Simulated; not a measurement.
# H2Cl4O8, r2SCAN: a self-consistent calculation at fixed positions

Program: an electronic-structure code (development build), plane waves with its own PAW datasets. The cell is a known structure type with other elements put in, then strained and with its atoms displaced. It was generated, and needn't be a real material.

## Input

Lengths are in Å, energies in eV and positions fractional. Keys for the starting density, mixing and convergence are left out.

```yaml
crystal:
  lattice:
    - [5.531447, -0.00326, 0.022021]
    - [2.769199, -5.878259, -0.015093]
    - [-0.022017, -0.024478, -5.484617]
  atoms:
    - { symbol: H, position: [0.242673, 0.492286, 0.742408] }
    - { symbol: H, position: [0.763532, 0.482426, 0.256026] }
    - { symbol: Cl, position: [0.587491, 0.850699, 0.732022] }
    - { symbol: Cl, position: [0.90711, 0.153913, 0.745422] }
    - { symbol: Cl, position: [0.437173, 0.142666, 0.257884] }
    - { symbol: Cl, position: [0.079519, 0.836661, 0.242352] }
    - { symbol: O, position: [0.469893, 0.702664, 0.882158] }
    - { symbol: O, position: [0.008551, 0.303317, 0.882721] }
    - { symbol: O, position: [0.712775, 0.281973, 0.592845] }
    - { symbol: O, position: [0.785861, 0.702494, 0.600809] }
    - { symbol: O, position: [0.512499, 0.290226, 0.087737] }
    - { symbol: O, position: [0.976578, 0.697132, 0.092514] }
    - { symbol: O, position: [0.311342, 0.710188, 0.405994] }
    - { symbol: O, position: [0.192983, 0.282056, 0.391893] }
kpoints:
  mp_grid: { grid: [4, 3, 4], shift: [0.0, 0.0, 0.0] }
magnetization:
  spin_polarized: false
scf:
  occupations: { method: cold, width: 0.0152 }
  lower_state_search: "off"
hamiltonian:
  pseudopotentials: { kind: paw }
  xc: r2scan
basis:
  ecutwfc: 500
```

## Result

- Free energy: -8883.1948 eV per cell, -634.5139 eV per atom (its zero depends on the PAW datasets)
- Energy extrapolated to zero smearing: -8883.1949 eV per cell
- Valence electrons: 78
- k-points at the start of the run: 26
- Spin: not polarised

Electrons near each atom are the smooth valence density's integral over a sphere (radii in Å: H 0.66, Cl 1.28, O 0.95). The spheres may overlap, only waves up to 11 Å⁻¹ are summed, and the values aren't ionic charges.

| Atom | Electrons |
|---|---|
| H 1 | 0.34 |
| H 2 | 0.34 |
| Cl 3 | 8.34 |
| Cl 4 | 8.64 |
| Cl 5 | 7.90 |
| Cl 6 | 7.90 |
| O 7 | 5.65 |
| O 8 | 5.77 |
| O 9 | 6.14 |
| O 10 | 6.14 |
| O 11 | 5.77 |
| O 12 | 5.78 |
| O 13 | 5.81 |
| O 14 | 5.85 |

Long-wave Fourier components of the smooth valence density, as its integral over the cell times exp(-iG·r), in electrons:

| h k l | d, Å | Re | Im |
|---|---|---|---|
| 0 1 0 | 5.877 | -0.77 | -0.04 |
| 0 0 1 | 5.484 | -1.19 | 1.19 |
| 1 1 0 | 5.007 | -0.34 | -0.50 |
| 1 0 0 | 5.002 | -0.41 | 1.35 |
| 0 1 1 | 4.027 | -1.39 | -0.66 |
| 0 1 -1 | 3.992 | -1.07 | 0.56 |
| 1 0 -1 | 3.716 | 16.9 | -0.73 |
| 1 1 -1 | 3.704 | -15.8 | 1.63 |
| 1 1 1 | 3.692 | 15.9 | 3.33 |
| 1 0 1 | 3.676 | -15.1 | -0.70 |
| 1 2 0 | 3.199 | 0.49 | 0.92 |
| 1 -1 0 | 3.195 | -1.93 | 0.98 |
| 0 2 0 | 2.938 | -32.3 | -1.46 |
| 1 -1 -1 | 2.775 | 16.7 | -1.70 |

This state isn't known to be the ground state.
